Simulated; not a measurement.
# Tm4InGe4Ni2, a composed functional: a self-consistent calculation at fixed positions

Program: an electronic-structure code (development build), plane waves with its own PAW datasets. The cell is strained, with displaced atoms. It was generated, and needn't be a real material.

## Input

Lengths are in Å, energies in eV and positions fractional. Keys for the starting density, mixing and convergence are left out.

```yaml
crystal:
  lattice:
    - [-0.016085, 4.123194, 0.019743]
    - [7.543928, -2.090981, -0.017087]
    - [2.188017, -0.039652, -6.850206]
  atoms:
    - { symbol: Tm, position: [0.407685, 0.824793, 0.38754] }
    - { symbol: Tm, position: [0.588417, 0.180079, 0.603765] }
    - { symbol: Tm, position: [0.349961, 0.693429, 0.936712] }
    - { symbol: Tm, position: [0.654748, 0.31155, 0.057617] }
    - { symbol: In, position: [0.996486, 0.002239, 0.008601] }
    - { symbol: Ge, position: [0.19826, 0.410775, 0.739851] }
    - { symbol: Ge, position: [0.804882, 0.593974, 0.267046] }
    - { symbol: Ge, position: [0.072485, 0.128555, 0.344842] }
    - { symbol: Ge, position: [0.935946, 0.870118, 0.662916] }
    - { symbol: Ni, position: [0.216511, 0.433179, 0.369128] }
    - { symbol: Ni, position: [0.783175, 0.561613, 0.646803] }
kpoints:
  mp_grid: { grid: [5, 3, 3], shift: [0.5, 0.5, 0.0] }
magnetization:
  spin_polarized: false
scf:
  occupations: { method: fermi_dirac }
  lower_state_search: "off"
hamiltonian:
  pseudopotentials: { kind: paw }
  xc: { exchange: { rpbe: 0.37, b88: 0.63 }, correlation: pbesol }
basis:
  ecutwfc: 420
```

## Result

- Free energy: -86371.7507 eV per cell, -7851.9773 eV per atom (its zero depends on the PAW datasets)
- Energy extrapolated to zero smearing: -86370.9898 eV per cell
- Valence electrons: 197
- k-points at the start of the run: 23
- Spin: not polarised

Electrons near each atom are the smooth valence density's integral over a sphere (radii in Å: Tm 1.40, In 1.40, Ge 1.40, Ni 1.38). The spheres may overlap, only waves up to 11 Å⁻¹ are summed, and the values aren't ionic charges.

| Atom | Electrons |
|---|---|
| Tm 1 | 20.98 |
| Tm 2 | 20.99 |
| Tm 3 | 20.95 |
| Tm 4 | 20.94 |
| In 5 | 11.53 |
| Ge 6 | 13.19 |
| Ge 7 | 13.16 |
| Ge 8 | 13.26 |
| Ge 9 | 13.23 |
| Ni 10 | 17.81 |
| Ni 11 | 17.84 |

Long-wave Fourier components of the smooth valence density, as its integral over the cell times exp(-iG·r), in electrons:

| h k l | d, Å | Re | Im |
|---|---|---|---|
| 0 1 0 | 7.176 | -20.4 | -0.32 |
| 0 0 1 | 6.848 | -20.1 | 0.66 |
| 0 1 1 | 5.942 | -7.37 | -1.10 |
| 0 1 -1 | 4.337 | -1.27 | 3.77 |
| 1 -1 0 | 3.967 | -9.80 | -1.24 |
| 1 0 0 | 3.958 | -8.15 | -0.47 |
| 0 2 1 | 3.672 | -6.94 | 0.64 |
| 0 2 0 | 3.588 | -10.2 | 1.61 |
| 1 -1 -1 | 3.581 | -9.74 | 0.66 |
| 1 0 1 | 3.544 | -12.7 | 1.72 |
| 0 1 2 | 3.538 | -10.0 | -5.37 |
| 0 0 2 | 3.424 | 5.78 | 2.20 |
| 1 0 -1 | 3.320 | 8.21 | 1.71 |
| 1 -1 1 | 3.302 | 7.59 | 0.53 |

This state isn't known to be the ground state.
